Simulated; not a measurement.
# Mg2Al4O8S, r2SCAN: a self-consistent calculation at fixed positions

Program: an electronic-structure code (development build), plane waves with its own PAW datasets. The cell is a crystal's, with a point defect. It was generated, and needn't be a real material.

## Input

Lengths are in Å, energies in eV and positions fractional. Keys for the starting density, mixing and convergence are left out.

```yaml
crystal:
  lattice:
    - [0.03183, 4.362857, 4.278524]
    - [4.38055, 2.2e-05, 4.310332]
    - [4.351319, 4.365433, 0.029254]
  atoms:
    - { symbol: Mg, position: [0.986673, 0.002188, 0.991992] }
    - { symbol: Mg, position: [0.220122, 0.234772, 0.280393] }
    - { symbol: Al, position: [0.613998, 0.608782, 0.669337] }
    - { symbol: Al, position: [0.138353, 0.620451, 0.640241] }
    - { symbol: Al, position: [0.629509, 0.618262, 0.113022] }
    - { symbol: Al, position: [0.614248, 0.146997, 0.634827] }
    - { symbol: O, position: [0.38837, 0.375558, 0.39124] }
    - { symbol: O, position: [0.443645, 0.8549, 0.853872] }
    - { symbol: O, position: [0.376281, 0.377996, 0.849561] }
    - { symbol: O, position: [0.85097, 0.416516, 0.852182] }
    - { symbol: O, position: [0.846403, 0.392661, 0.362514] }
    - { symbol: O, position: [0.857257, 0.846462, 0.867092] }
    - { symbol: O, position: [0.377724, 0.84059, 0.410885] }
    - { symbol: O, position: [0.892942, 0.847874, 0.404678] }
    - { symbol: S, position: [0.231701, 0.263086, 0.677226] }
kpoints:
  mp_grid: { grid: [4, 4, 4], shift: [0.0, 0.0, 0.0] }
magnetization:
  spin_polarized: false
scf:
  occupations: { method: tetrahedron }
  lower_state_search: "off"
hamiltonian:
  pseudopotentials: { kind: paw }
  xc: r2scan
basis:
  ecutwfc: 500
```

## Result

- Free energy: -11475.4418 eV per cell, -765.0295 eV per atom (its zero depends on the PAW datasets)
- Valence electrons: 86
- k-points at the start of the run: 36
- Spin: not polarised

Electrons near each atom are the smooth valence density's integral over a sphere (radii in Å: Mg 1.40, Al 1.40, O 0.95, S 1.32). The spheres may overlap, only waves up to 11 Å⁻¹ are summed, and the values aren't ionic charges.

| Atom | Electrons |
|---|---|
| Mg 1 | 9.46 |
| Mg 2 | 9.61 |
| Al 3 | 2.84 |
| Al 4 | 3.58 |
| Al 5 | 2.74 |
| Al 6 | 3.16 |
| O 7 | 6.13 |
| O 8 | 5.85 |
| O 9 | 5.83 |
| O 10 | 5.90 |
| O 11 | 5.76 |
| O 12 | 5.79 |
| O 13 | 5.74 |
| O 14 | 5.68 |
| S 15 | 7.63 |

Long-wave Fourier components of the smooth valence density, as its integral over the cell times exp(-iG·r), in electrons:

| h k l | d, Å | Re | Im |
|---|---|---|---|
| 0 1 0 | 5.024 | 2.24 | -6.89 |
| 1 1 1 | 5.024 | 3.57 | -0.75 |
| 0 0 1 | 4.979 | -0.21 | 2.55 |
| 1 0 0 | 4.975 | 5.24 | -6.52 |
| 1 0 1 | 4.364 | 2.14 | 3.44 |
| 0 1 1 | 4.350 | 1.78 | 2.13 |
| 1 1 0 | 4.279 | -5.41 | -1.76 |
| 1 1 2 | 3.082 | 16.8 | 2.85 |
| 1 -1 0 | 3.080 | 18.2 | 0.21 |
| 1 2 1 | 3.072 | 12.6 | 0.69 |
| 0 1 -1 | 3.057 | 12.4 | 2.58 |
| 2 1 1 | 3.055 | 13.1 | 2.55 |
| 1 0 -1 | 3.029 | 11.3 | 7.99 |
| 1 2 2 | 2.630 | 9.62 | -8.25 |

This state isn't known to be the ground state.
